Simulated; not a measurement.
# In2Be6F6PdZn, PBE: a self-consistent calculation at fixed positions

Program: an electronic-structure code (development build), plane waves with its own PAW datasets. The cell is a stack of two films. It was generated, and needn't be a real material.

## Input

Lengths are in Å, energies in eV and positions fractional. Keys for the starting density, mixing and convergence are left out.

```yaml
crystal:
  lattice:
    - [4.883228, -0.01714, -0.037139]
    - [-2.22756, -4.309398, 0.048129]
    - [-0.066359, -0.066052, 9.805485]
  atoms:
    - { symbol: In, position: [0.860882, 0.008713, 0.41874] }
    - { symbol: In, position: [0.203101, 0.704045, 0.427357] }
    - { symbol: Be, position: [0.904304, 0.376952, 0.316221] }
    - { symbol: Be, position: [0.21269, 0.668685, 0.071132] }
    - { symbol: Be, position: [0.868819, 0.023002, 0.058756] }
    - { symbol: Be, position: [0.54168, 0.718261, 0.304593] }
    - { symbol: Be, position: [0.581466, 0.400801, 0.069487] }
    - { symbol: Be, position: [0.166162, 0.004503, 0.302765] }
    - { symbol: F, position: [0.71878, 0.596381, 0.779602] }
    - { symbol: F, position: [0.778628, 0.082905, 0.62216] }
    - { symbol: F, position: [0.595933, 0.018725, 0.964898] }
    - { symbol: F, position: [0.282916, 0.170095, 0.552224] }
    - { symbol: F, position: [0.199211, 0.683597, 0.705791] }
    - { symbol: F, position: [0.109918, 0.088993, 0.831196] }
    - { symbol: Pd, position: [0.017517, 0.848416, 0.671142] }
    - { symbol: Zn, position: [0.363531, 0.581898, 0.884394] }
kpoints:
  mp_grid: { grid: [4, 4, 2], shift: [0.5, 0.5, 0.5] }
magnetization:
  spin_polarized: false
scf:
  occupations: { method: fermi_dirac }
  lower_state_search: "off"
hamiltonian:
  pseudopotentials: { kind: paw }
  xc: pbe
basis:
  ecutwfc: 420
```

## Result

- Free energy: -26869.0867 eV per cell, -1679.3179 eV per atom (its zero depends on the PAW datasets)
- Energy extrapolated to zero smearing: -26869.0404 eV per cell
- Valence electrons: 110
- k-points at the start of the run: 16
- Spin: not polarised

Electrons near each atom are the smooth valence density's integral over a sphere (radii in Å: In 1.40, Be 1.31, F 0.96, Pd 1.40, Zn 1.40). The spheres may overlap, only waves up to 11 Å⁻¹ are summed, and the values aren't ionic charges.

| Atom | Electrons |
|---|---|
| In 1 | 12.39 |
| In 2 | 12.21 |
| Be 3 | 2.60 |
| Be 4 | 1.57 |
| Be 5 | 2.11 |
| Be 6 | 2.53 |
| Be 7 | 1.32 |
| Be 8 | 2.70 |
| F 9 | 6.84 |
| F 10 | 6.74 |
| F 11 | 6.74 |
| F 12 | 6.76 |
| F 13 | 7.41 |
| F 14 | 6.76 |
| Pd 15 | 20.30 |
| Zn 16 | 11.48 |

Long-wave Fourier components of the smooth valence density, as its integral over the cell times exp(-iG·r), in electrons:

| h k l | d, Å | Re | Im |
|---|---|---|---|
| 0 0 1 | 9.804 | -20.3 | 32.0 |
| 0 0 2 | 4.902 | 0.49 | 11.3 |
| 1 0 0 | 4.346 | 17.6 | -10.8 |
| 0 1 0 | 4.317 | 18.3 | 22.1 |
| 1 -1 0 | 4.152 | 6.56 | 5.40 |
| 1 0 -1 | 3.982 | -27.2 | -4.86 |
| 0 1 1 | 3.971 | -24.9 | -3.71 |
| 1 0 1 | 3.964 | -16.1 | 9.91 |
| 0 1 -1 | 3.931 | -3.77 | -6.43 |
| 1 -1 -1 | 3.851 | -9.84 | -3.61 |
| 1 -1 1 | 3.797 | 8.07 | 18.3 |
| 0 0 3 | 3.268 | 8.41 | -7.06 |
| 0 1 2 | 3.263 | 5.49 | -19.4 |
| 1 0 -2 | 3.262 | -16.6 | 7.62 |

This state isn't known to be the ground state.
